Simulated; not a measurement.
# Sr4Pt4Be2, PBEsol: a self-consistent calculation at fixed positions

Program: an electronic-structure code (development build), plane waves with its own PAW datasets. The cell is a known structure type with other elements put in, at an estimated volume. It was generated, and needn't be a real material.

## Input

Lengths are in Å, energies in eV and positions fractional. Keys for the starting density, mixing and convergence are left out.

```yaml
crystal:
  lattice:
    - [-5.124897, 0.0, 2.974059]
    - [5.124897, 0.0, 2.974059]
    - [0.0, 7.667981, 2.974059]
  atoms:
    - { symbol: Sr, position: [0.30638, 0.6416, 0.09872] }
    - { symbol: Sr, position: [0.74032, 0.4051, 0.90128] }
    - { symbol: Sr, position: [0.3916, 0.55638, 0.59872] }
    - { symbol: Sr, position: [0.1551, 0.99032, 0.40128] }
    - { symbol: Pt, position: [0.74642, 0.069, 0.24458] }
    - { symbol: Pt, position: [0.31358, 0.991, 0.75542] }
    - { symbol: Pt, position: [0.819, 0.99642, 0.74458] }
    - { symbol: Pt, position: [0.741, 0.56358, 0.25542] }
    - { symbol: Be, position: [0.0, 0.0, 0.0] }
    - { symbol: Be, position: [0.75, 0.25, 0.5] }
kpoints:
  mp_grid: { grid: [4, 4, 3], shift: [0.0, 0.0, 0.0] }
magnetization:
  spin_polarized: false
scf:
  occupations: { method: fermi_dirac }
  lower_state_search: "off"
hamiltonian:
  pseudopotentials: { kind: paw }
  xc: pbesol
basis:
  ecutwfc: 420
```

## Result

- Free energy: -63690.9469 eV per cell, -6369.0947 eV per atom (its zero depends on the PAW datasets)
- Energy extrapolated to zero smearing: -63690.8765 eV per cell
- Valence electrons: 116
- k-points at the start of the run: 17
- Spin: not polarised

Electrons near each atom are the smooth valence density's integral over a sphere (radii in Å: Sr 1.40, Pt 1.40, Be 1.31). The spheres may overlap, only waves up to 11 Å⁻¹ are summed, and the values aren't ionic charges.

| Atom | Electrons |
|---|---|
| Sr 1 | 8.09 |
| Sr 2 | 8.09 |
| Sr 3 | 8.09 |
| Sr 4 | 8.09 |
| Pt 5 | 16.91 |
| Pt 6 | 16.91 |
| Pt 7 | 16.91 |
| Pt 8 | 16.91 |
| Be 9 | 1.68 |
| Be 10 | 1.68 |

Long-wave Fourier components of the smooth valence density, as its integral over the cell times exp(-iG·r), in electrons:

| h k l | d, Å | Re | Im |
|---|---|---|---|
| 0 1 0 | 4.878 | 20.8 | 3.89 |
| 0 1 1 | 4.878 | -3.89 | 20.8 |
| 1 0 0 | 4.878 | -3.89 | 20.8 |
| 1 0 1 | 4.878 | 20.8 | 3.89 |
| 1 -1 1 | 4.261 | -9.50 | 0.00 |
| 1 -1 -1 | 4.261 | -9.50 | 0.00 |
| 0 0 2 | 3.834 | -43.0 | 0.00 |
| 0 1 2 | 3.626 | -18.9 | 7.45 |
| 0 1 -1 | 3.626 | -7.46 | -18.9 |
| 1 0 2 | 3.626 | -7.45 | -18.9 |
| 1 0 -1 | 3.626 | -18.9 | 7.46 |
| 1 -1 2 | 3.070 | 18.2 | 0.00 |
| 1 -1 -2 | 3.070 | -18.2 | 0.00 |
| 1 -2 0 | 2.909 | -6.28 | 6.14 |

This state isn't known to be the ground state.
